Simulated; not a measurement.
# LiF6, PBE: a self-consistent calculation at fixed positions

Program: an electronic-structure code (development build), plane waves with its own PAW datasets. The cell is a crystal's, with a point defect. It was generated, and needn't be a real material.

## Input

Lengths are in Å, energies in eV and positions fractional. Keys for the starting density, mixing and convergence are left out.

```yaml
crystal:
  lattice:
    - [2.466986, 4.217689, -0.0047]
    - [-2.517123, 4.246636, 0.045853]
    - [-2.545775, 1.446512, 4.426057]
  atoms:
    - { symbol: Li, position: [0.492617, 0.012764, 0.499282] }
    - { symbol: F, position: [0.243771, 0.117068, 0.759831] }
    - { symbol: F, position: [0.640465, 0.472069, 0.762575] }
    - { symbol: F, position: [0.8895, 0.869841, 0.763137] }
    - { symbol: F, position: [0.745804, 0.89587, 0.224995] }
    - { symbol: F, position: [0.358144, 0.524128, 0.233651] }
    - { symbol: F, position: [0.110431, 0.130588, 0.235799] }
kpoints:
  mp_grid: { grid: [5, 5, 4], shift: [0.0, 0.0, 0.5] }
magnetization:
  spin_polarized: false
scf:
  occupations: { method: fermi_dirac }
  lower_state_search: "off"
hamiltonian:
  pseudopotentials: { kind: paw }
  xc: pbe
basis:
  ecutwfc: 420
```

## Result

- Free energy: -5038.6995 eV per cell, -719.8142 eV per atom (its zero depends on the PAW datasets)
- Energy extrapolated to zero smearing: -5038.3228 eV per cell
- Valence electrons: 45
- k-points at the start of the run: 50
- Spin: not polarised

Electrons near each atom are the smooth valence density's integral over a sphere (radii in Å: Li 1.40, F 0.96). The spheres may overlap, only waves up to 11 Å⁻¹ are summed, and the values aren't ionic charges.

| Atom | Electrons |
|---|---|
| Li 1 | 3.69 |
| F 2 | 6.33 |
| F 3 | 6.32 |
| F 4 | 6.33 |
| F 5 | 6.32 |
| F 6 | 6.34 |
| F 7 | 6.33 |

Long-wave Fourier components of the smooth valence density, as its integral over the cell times exp(-iG·r), in electrons:

| h k l | d, Å | Re | Im |
|---|---|---|---|
| 0 0 1 | 4.393 | 1.34 | 0.07 |
| 0 1 1 | 4.129 | -0.63 | 0.24 |
| 1 0 0 | 4.049 | -0.39 | -0.14 |
| 1 1 0 | 4.018 | -0.05 | 0.28 |
| 1 0 -1 | 3.606 | 6.89 | 0.17 |
| 1 1 1 | 3.576 | 6.98 | 0.46 |
| 0 1 0 | 3.574 | 7.31 | -0.67 |
| 0 1 2 | 2.648 | -2.26 | -0.14 |
| 1 0 1 | 2.593 | -2.25 | 0.72 |
| 1 1 -1 | 2.588 | -2.42 | 0.32 |
| 1 -1 -1 | 2.491 | -12.9 | 0.20 |
| 1 2 1 | 2.467 | -10.5 | -0.43 |
| 2 1 0 | 2.443 | -10.7 | -0.14 |
| 1 0 -2 | 2.256 | -2.54 | -0.03 |

This state isn't known to be the ground state.
